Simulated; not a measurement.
# Si2Be, HSE06: a self-consistent calculation at fixed positions

Program: an electronic-structure code (development build), plane waves with its own PAW datasets. The cell is a known structure type with other elements put in, then strained and with its atoms displaced. It was generated, and needn't be a real material.

## Input

Lengths are in Å, energies in eV and positions fractional. Keys for the starting density, mixing and convergence are left out.

```yaml
crystal:
  lattice:
    - [3.43568, -0.003263, -0.032098]
    - [-1.720666, 2.917295, 0.023766]
    - [-0.037302, 0.010356, 3.96323]
  atoms:
    - { symbol: Si, position: [0.307035, 0.615619, 0.469789] }
    - { symbol: Si, position: [0.607682, 0.3077, 0.472707] }
    - { symbol: Be, position: [0.993418, 0.992314, 0.984627] }
kpoints:
  mp_grid: { grid: [4, 4, 3], shift: [0, 0, 0] }
magnetization:
  spin_polarized: false
scf:
  occupations: { method: fermi_dirac }
hamiltonian:
  pseudopotentials: { kind: paw }
  xc: hse06
basis:
  ecutwfc: 420
```

## Result

The hybrid ran on the mesh above. Its free energy and density were then corrected to a 6×6×5 mesh, by adding the change that a PBE run showed between the two meshes.

- Free energy: -1359.2330 eV per cell, -453.0777 eV per atom (its zero depends on the PAW datasets)
- Valence electrons: 10
- k-points at the start of the run: 26
- Spin: not polarised

Electrons near each atom are the smooth valence density's integral over a sphere (radii in Å: Si 1.40, Be 1.31). The spheres may overlap, only waves up to 11 Å⁻¹ are summed, and the values aren't ionic charges.

| Atom | Electrons |
|---|---|
| Si 1 | 4.56 |
| Si 2 | 4.56 |
| Be 3 | 1.49 |

Long-wave Fourier components of the smooth valence density, as its integral over the cell times exp(-iG·r), in electrons:

| h k l | d, Å | Re | Im |
|---|---|---|---|
| 0 0 1 | 3.963 | -2.98 | -0.62 |
| 1 -1 0 | 2.962 | -0.26 | -0.02 |
| 1 0 0 | 2.957 | -0.82 | -0.35 |
| 0 1 0 | 2.916 | -0.76 | -0.28 |
| 1 -1 -1 | 2.394 | 0.44 | -0.05 |
| 1 0 -1 | 2.386 | 0.74 | 0.04 |
| 1 0 1 | 2.355 | 0.62 | 0.25 |
| 0 1 1 | 2.354 | 0.60 | 0.23 |
| 1 -1 1 | 2.351 | 0.39 | 0.06 |
| 0 1 -1 | 2.343 | 0.62 | 0.02 |
| 0 0 2 | 1.981 | 0.22 | 0.08 |
| 2 -1 0 | 1.718 | -0.51 | -0.15 |
| 1 -2 0 | 1.693 | -0.62 | 0.13 |
| 1 1 0 | 1.690 | -0.44 | -0.22 |

This state isn't known to be the ground state.
